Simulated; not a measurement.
# Mn2O4, PBE +U: a self-consistent calculation at fixed positions

Program: an electronic-structure code (development build), plane waves with its own PAW datasets. The cell is a known structure type with other elements put in, at an estimated volume. It was generated, and needn't be a real material.

## Input

Lengths are in Å, energies in eV and positions fractional. Keys for the starting density, mixing and convergence are left out.

```yaml
crystal:
  lattice:
    - [4.46179569, 0.0, 0.0]
    - [0.0, 4.46179569, 0.0]
    - [0.0, 0.0, 2.93296888]
  atoms:
    - { symbol: Mn, position: [0.0, 0.0, 0.0], spin: 3.0 }
    - { symbol: Mn, position: [0.5, 0.5, 0.5], spin: 3.0 }
    - { symbol: O, position: [0.304, 0.304, 0.0] }
    - { symbol: O, position: [0.696, 0.696, 0.0] }
    - { symbol: O, position: [0.804, 0.196, 0.5] }
    - { symbol: O, position: [0.196, 0.804, 0.5] }
kpoints:
  mp_grid: { grid: [4, 4, 6], shift: [0.0, 0.0, 0.0] }
magnetization:
  spin_polarized: true
scf:
  occupations: { method: fermi_dirac }
  lower_state_search: full
hamiltonian:
  pseudopotentials: { kind: paw }
  xc: pbe
  hubbard:
    projectors: all-electron-ortho-atomic
    sites: [{ species: Mn, l: d, u_eff: 2.52 }]
basis:
  ecutwfc: 420
```

## Result

- Free energy: -10064.0561 eV per cell, -1677.3427 eV per atom (its zero depends on the PAW datasets)
- Energy extrapolated to zero smearing: -10064.0508 eV per cell
- Valence electrons: 54
- k-points at the start of the run: 52 (the crystal's symmetry wasn't imposed)
- Spin: collinear
- Total spin moment of the cell: about 0.0 μB

Electrons near each atom are the smooth valence density's integral over a sphere (radii in Å: Mn 1.40, O 0.95). The spheres may overlap, only waves up to 11 Å⁻¹ are summed, and the values aren't ionic charges. The spin moments are the program's own, from other spheres that don't overlap.

| Atom | Electrons | Spin moment, μB |
|---|---|---|
| Mn 1 | 15.54 | -2.53 |
| Mn 2 | 15.54 | 2.53 |
| O 3 | 5.70 | 0.01 |
| O 4 | 5.70 | 0.01 |
| O 5 | 5.70 | -0.01 |
| O 6 | 5.70 | -0.01 |

Long-wave Fourier components of the smooth valence density, as its integral over the cell times exp(-iG·r), in electrons:

| h k l | d, Å | Re | Im |
|---|---|---|---|
| 1 1 0 | 3.155 | 22.8 | 0.00 |
| 1 -1 0 | 3.155 | 22.8 | 0.00 |
| 0 1 1 | 2.451 | 12.7 | 0.00 |
| 0 1 -1 | 2.451 | 12.7 | 0.00 |
| 1 0 1 | 2.451 | 12.7 | 0.00 |
| 1 0 -1 | 2.451 | 12.7 | 0.00 |
| 0 2 0 | 2.231 | 5.82 | 0.00 |
| 2 0 0 | 2.231 | 5.82 | 0.00 |
| 1 1 1 | 2.148 | -11.8 | 0.00 |
| 1 1 -1 | 2.148 | -11.8 | 0.00 |
| 1 -1 1 | 2.148 | 11.8 | 0.00 |
| 1 -1 -1 | 2.148 | 11.8 | 0.00 |
| 1 2 0 | 1.995 | 7.14 | 0.00 |
| 1 -2 0 | 1.995 | -7.14 | 0.00 |

This state isn't known to be the ground state.
